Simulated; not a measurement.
# YbTmO2, PBE: a self-consistent calculation at fixed positions

Program: an electronic-structure code (development build), plane waves with its own PAW datasets. The cell is a known structure type with other elements put in, at an estimated volume. It was generated, and needn't be a real material.

## Input

Lengths are in Å, energies in eV and positions fractional. Keys for the starting density, mixing and convergence are left out.

```yaml
crystal:
  lattice:
    - [3.35933852, 0.0, 0.0]
    - [-1.67966976, 2.90927363, 0.0]
    - [0.0, -1.93951271, 5.88191541]
  atoms:
    - { symbol: Yb, position: [0.5, 0.0, 0.5], spin: 1, spin_axis: [1.0, 0.0, 0.0] }
    - { symbol: Tm, position: [0.0, 0.0, 0.0], spin: 2, spin_axis: [1.0, 0.0, 0.0] }
    - { symbol: O, position: [0.22, 0.44, 0.66] }
    - { symbol: O, position: [0.78, 0.56, 0.34] }
kpoints:
  mp_grid: { grid: [6, 6, 3], shift: [0.0, 0.0, 0.0] }
magnetization:
  noncollinear: true
  spin_orbit: false
  spin_spiral: { q: [0.0, 0.0, 0.0] }
scf:
  occupations: { method: fermi_dirac }
hamiltonian:
  pseudopotentials: { kind: paw }
  xc: pbe
basis:
  ecutwfc: 420
```

## Result

- Free energy: -27845.9453 eV per cell, -6961.4863 eV per atom (its zero depends on the PAW datasets)
- Energy extrapolated to zero smearing: -27845.7981 eV per cell
- Valence electrons: 59
- k-points at the start of the run: 34
- Spin: spinor wavefunctions

Electrons near each atom are the smooth valence density's integral over a sphere (radii in Å: Yb 1.40, Tm 1.40, O 0.95). The spheres may overlap, only waves up to 11 Å⁻¹ are summed, and the values aren't ionic charges. The spin moments are the program's own, under a smooth weight round each atom that overlaps its neighbours', so an atom can show some of a neighbour's spin and they needn't add up to the total. Each is in the spiral's frame at its atom.

| Atom | Electrons | Spin moment (x, y, z), μB |
|---|---|---|
| Yb 1 | 22.67 | 0.42, 0.00, 0.00 |
| Tm 2 | 20.87 | 1.17, 0.00, 0.00 |
| O 3 | 5.73 | 0.03, 0.00, 0.00 |
| O 4 | 5.73 | 0.03, 0.00, 0.00 |

Long-wave Fourier components of the smooth valence density, as its integral over the cell times exp(-iG·r), in electrons:

| h k l | d, Å | Re | Im |
|---|---|---|---|
| 0 0 1 | 5.882 | -6.99 | 0.00 |
| 0 0 2 | 2.941 | 28.2 | 0.00 |
| 1 0 0 | 2.870 | 0.98 | 0.00 |
| 0 1 -1 | 2.870 | 0.98 | 0.00 |
| 1 -1 0 | 2.870 | 0.98 | 0.00 |
| 1 0 -1 | 2.763 | 22.7 | 0.00 |
| 0 1 0 | 2.763 | 22.7 | 0.00 |
| 1 -1 1 | 2.763 | 22.7 | 0.00 |
| 0 1 -2 | 2.429 | 33.6 | 0.00 |
| 1 0 1 | 2.429 | 33.6 | 0.00 |
| 1 -1 -1 | 2.429 | 33.6 | 0.00 |
| 1 -1 2 | 2.245 | 5.36 | 0.00 |
| 0 1 1 | 2.245 | 5.36 | 0.00 |
| 1 0 -2 | 2.245 | 5.36 | 0.00 |

This state isn't known to be the ground state. An open f shell has many self-consistent states, and a run often ends in a higher one.
